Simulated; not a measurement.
# Na2TeC2, a composed functional: a self-consistent calculation at fixed positions

Program: an electronic-structure code (development build), plane waves with its own PAW datasets. The cell is disordered. It was generated, and needn't be a real material.

## Input

Lengths are in Å, energies in eV and positions fractional. Keys for the starting density, mixing and convergence are left out.

```yaml
crystal:
  lattice:
    - [5.423052, -0.081078, -0.36886]
    - [-0.136616, 4.75214, 0.329413]
    - [-1.335764, 1.014128, 4.377278]
  atoms:
    - { symbol: Na, position: [0.289993, 0.536715, 0.472014] }
    - { symbol: Na, position: [0.876149, 0.111889, 0.13307] }
    - { symbol: Te, position: [0.84981, 0.734868, 0.741425] }
    - { symbol: C, position: [0.820446, 0.327337, 0.537935] }
    - { symbol: C, position: [0.593123, 0.620188, 0.10857] }
kpoints:
  mp_grid: { grid: [4, 4, 4], shift: [0.5, 0.5, 0.0] }
magnetization:
  spin_polarized: false
scf:
  occupations: { method: fermi_dirac }
  lower_state_search: "off"
hamiltonian:
  pseudopotentials: { kind: paw }
  xc: { exchange: pbe, correlation: pbe }
basis:
  ecutwfc: 420
```

## Result

- Free energy: -10447.5207 eV per cell, -2089.5041 eV per atom (its zero depends on the PAW datasets)
- Energy extrapolated to zero smearing: -10447.4761 eV per cell
- Valence electrons: 42
- k-points at the start of the run: 32
- Spin: not polarised

Electrons near each atom are the smooth valence density's integral over a sphere (radii in Å: Na 1.40, Te 1.40, C 1.06). The spheres may overlap, only waves up to 11 Å⁻¹ are summed, and the values aren't ionic charges.

| Atom | Electrons |
|---|---|
| Na 1 | 8.24 |
| Na 2 | 8.41 |
| Te 3 | 14.06 |
| C 4 | 3.30 |
| C 5 | 3.19 |

Long-wave Fourier components of the smooth valence density, as its integral over the cell times exp(-iG·r), in electrons:

| h k l | d, Å | Re | Im |
|---|---|---|---|
| 1 0 0 | 5.082 | 9.82 | 13.3 |
| 0 1 0 | 4.555 | -6.60 | 8.44 |
| 0 0 1 | 4.200 | -3.49 | 3.86 |
| 1 0 -1 | 4.004 | 8.02 | 3.45 |
| 0 1 1 | 3.663 | -1.92 | -4.21 |
| 1 1 0 | 3.496 | 3.39 | 7.42 |
| 1 -1 -1 | 3.423 | -9.21 | -6.53 |
| 1 -1 0 | 3.296 | 8.14 | 7.59 |
| 1 0 1 | 2.791 | -2.32 | 11.1 |
| 0 1 -1 | 2.719 | 19.2 | 0.87 |
| 1 1 -1 | 2.713 | 4.67 | 7.07 |
| 1 1 1 | 2.662 | -2.64 | -17.6 |
| 2 0 -1 | 2.621 | 11.2 | 0.58 |
| 2 0 0 | 2.541 | -8.01 | 16.5 |

This state isn't known to be the ground state.
